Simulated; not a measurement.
# Na6O5Pb, r2SCAN with spin-orbit coupling: a self-consistent calculation at fixed positions

Program: an electronic-structure code (development build), plane waves with its own PAW datasets. The cell is strained, with displaced atoms. It was generated, and needn't be a real material.

## Input

Lengths are in Å, energies in eV and positions fractional. Keys for the starting density, mixing and convergence are left out.

```yaml
crystal:
  lattice:
    - [-0.13648, -0.043356, 5.563952]
    - [3.795643, -3.941455, 2.717259]
    - [3.814002, 3.823334, -2.906954]
  atoms:
    - { symbol: Na, position: [0.278437, 0.999575, 0.566379] }
    - { symbol: Na, position: [0.278552, 0.423795, 0.99904] }
    - { symbol: Na, position: [0.681602, 0.011965, 0.40219] }
    - { symbol: Na, position: [0.68509, 0.578257, 0.964768] }
    - { symbol: O, position: [0.995565, 0.257441, 0.251385] }
    - { symbol: O, position: [0.235258, 0.728103, 0.242396] }
    - { symbol: O, position: [0.000657, 0.735255, 0.737813] }
    - { symbol: O, position: [0.746519, 0.271082, 0.733754] }
    - { symbol: O, position: [0.457167, 0.031772, 0.995061] }
    - { symbol: Na, position: [0.771001, 0.521665, 0.492252] }
    - { symbol: Na, position: [0.257373, 0.502782, 0.476306] }
    - { symbol: Pb, position: [0.084473, 0.982463, 0.991978] }
kpoints:
  mp_grid: { grid: [4, 3, 4], shift: [0.0, 0.0, 0.0] }
magnetization:
  noncollinear: true
  spin_orbit: true
scf:
  occupations: { method: fermi_dirac }
hamiltonian:
  pseudopotentials: { kind: paw_fr }
  xc: r2scan
basis:
  ecutwfc: 500
```

## Result

- Free energy: -23663.3030 eV per cell, -1971.9419 eV per atom (its zero depends on the PAW datasets)
- Energy extrapolated to zero smearing: -23663.3030 eV per cell
- Valence electrons: 98
- k-points at the start of the run: 26
- Spin: spinor wavefunctions, with every site's spin moment under 0.01 μB

Electrons near each atom are the smooth valence density's integral over a sphere (radii in Å: Na 1.40, O 0.95, Pb 1.40). The spheres may overlap, only waves up to 11 Å⁻¹ are summed, and the values aren't ionic charges.

| Atom | Electrons |
|---|---|
| Na 1 | 8.50 |
| Na 2 | 8.65 |
| Na 3 | 8.51 |
| Na 4 | 8.50 |
| O 5 | 5.67 |
| O 6 | 5.72 |
| O 7 | 5.76 |
| O 8 | 5.67 |
| O 9 | 5.63 |
| Na 10 | 8.59 |
| Na 11 | 8.58 |
| Pb 12 | 12.51 |

Long-wave Fourier components of the smooth valence density, as the integral over the cell of the density times exp(-iG·r), in electrons:

| h k l | d, Å | Re | Im |
|---|---|---|---|
| 0 1 0 | 5.502 | 0.34 | 0.65 |
| 0 0 1 | 5.332 | 2.12 | -0.45 |
| 1 0 -1 | 4.597 | 7.67 | -7.18 |
| 1 1 -1 | 4.547 | 4.82 | -4.91 |
| 1 0 0 | 4.475 | 6.56 | -7.52 |
| 1 1 0 | 4.384 | 5.48 | -4.21 |
| 0 1 -1 | 3.859 | 4.50 | 0.58 |
| 0 1 1 | 3.800 | 2.30 | -1.15 |
| 1 -1 -1 | 2.984 | -3.28 | -6.23 |
| 1 -1 0 | 2.963 | -3.15 | -6.58 |
| 1 0 -2 | 2.948 | -1.55 | -4.96 |
| 1 1 -2 | 2.948 | -3.63 | -3.25 |
| 1 2 -1 | 2.943 | -2.96 | -1.24 |
| 1 2 0 | 2.884 | -2.05 | -2.16 |

This state isn't known to be the ground state.
